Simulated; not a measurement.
# Sr2Ag2As2, PBE: a self-consistent calculation at fixed positions

Program: an electronic-structure code (development build), plane waves with its own PAW datasets. The cell matches entry 7209311 of the Crystallography Open Database, at 1.045 times its volume per atom.

## Input

Lengths are in Å, energies in eV and positions fractional. Keys for the starting density, mixing and convergence are left out.

```yaml
crystal:
  lattice:
    - [4.595556, 0.0, 0.0]
    - [-2.297778, 3.979869, 0.0]
    - [0.0, 0.0, 8.41284]
  atoms:
    - { symbol: Sr, position: [0.0, 0.0, 0.0] }
    - { symbol: Sr, position: [0.0, 0.0, 0.5] }
    - { symbol: Ag, position: [0.3333, 0.6667, 0.75] }
    - { symbol: Ag, position: [0.6666, 0.3333, 0.25] }
    - { symbol: As, position: [0.3333, 0.6667, 0.25] }
    - { symbol: As, position: [0.6666, 0.3333, 0.75] }
kpoints:
  mp_grid: { grid: [5, 5, 2], shift: [0.0, 0.0, 0.0] }
magnetization:
  spin_polarized: false
scf:
  occupations: { method: fermi_dirac }
  lower_state_search: "off"
hamiltonian:
  pseudopotentials: { kind: paw }
  xc: pbe
basis:
  ecutwfc: 420
```

## Result

- Free energy: -31986.5660 eV per cell, -5331.0943 eV per atom (its zero depends on the PAW datasets)
- Energy extrapolated to zero smearing: -31986.5607 eV per cell
- Valence electrons: 88
- k-points at the start of the run: 18
- Spin: not polarised

Electrons near each atom are the smooth valence density's integral over a sphere (radii in Å: Sr 1.40, Ag 1.40, As 1.40). The spheres may overlap, only waves up to 11 Å⁻¹ are summed, and the values aren't ionic charges.

| Atom | Electrons |
|---|---|
| Sr 1 | 8.00 |
| Sr 2 | 8.00 |
| Ag 3 | 18.13 |
| Ag 4 | 18.13 |
| As 5 | 14.07 |
| As 6 | 14.07 |

Long-wave Fourier components of the smooth valence density, as its integral over the cell times exp(-iG·r), in electrons:

| h k l | d, Å | Re | Im |
|---|---|---|---|
| 0 0 2 | 4.206 | -41.9 | 0.00 |
| 0 1 0 | 3.980 | -14.6 | 0.00 |
| 1 0 0 | 3.980 | -14.6 | -0.01 |
| 1 -1 0 | 3.980 | -14.6 | -0.01 |
| 0 1 1 | 3.598 | -5.00 | 0.00 |
| 0 1 -1 | 3.598 | 5.00 | 0.00 |
| 1 0 1 | 3.598 | 5.00 | 0.00 |
| 1 0 -1 | 3.598 | -5.00 | 0.00 |
| 1 -1 1 | 3.598 | -5.00 | 0.00 |
| 1 -1 -1 | 3.598 | 5.00 | 0.00 |
| 0 1 2 | 2.891 | 30.9 | 0.00 |
| 0 1 -2 | 2.891 | 30.9 | 0.00 |
| 1 0 2 | 2.891 | 30.9 | 0.01 |
| 1 0 -2 | 2.891 | 30.9 | 0.01 |

This state isn't known to be the ground state.
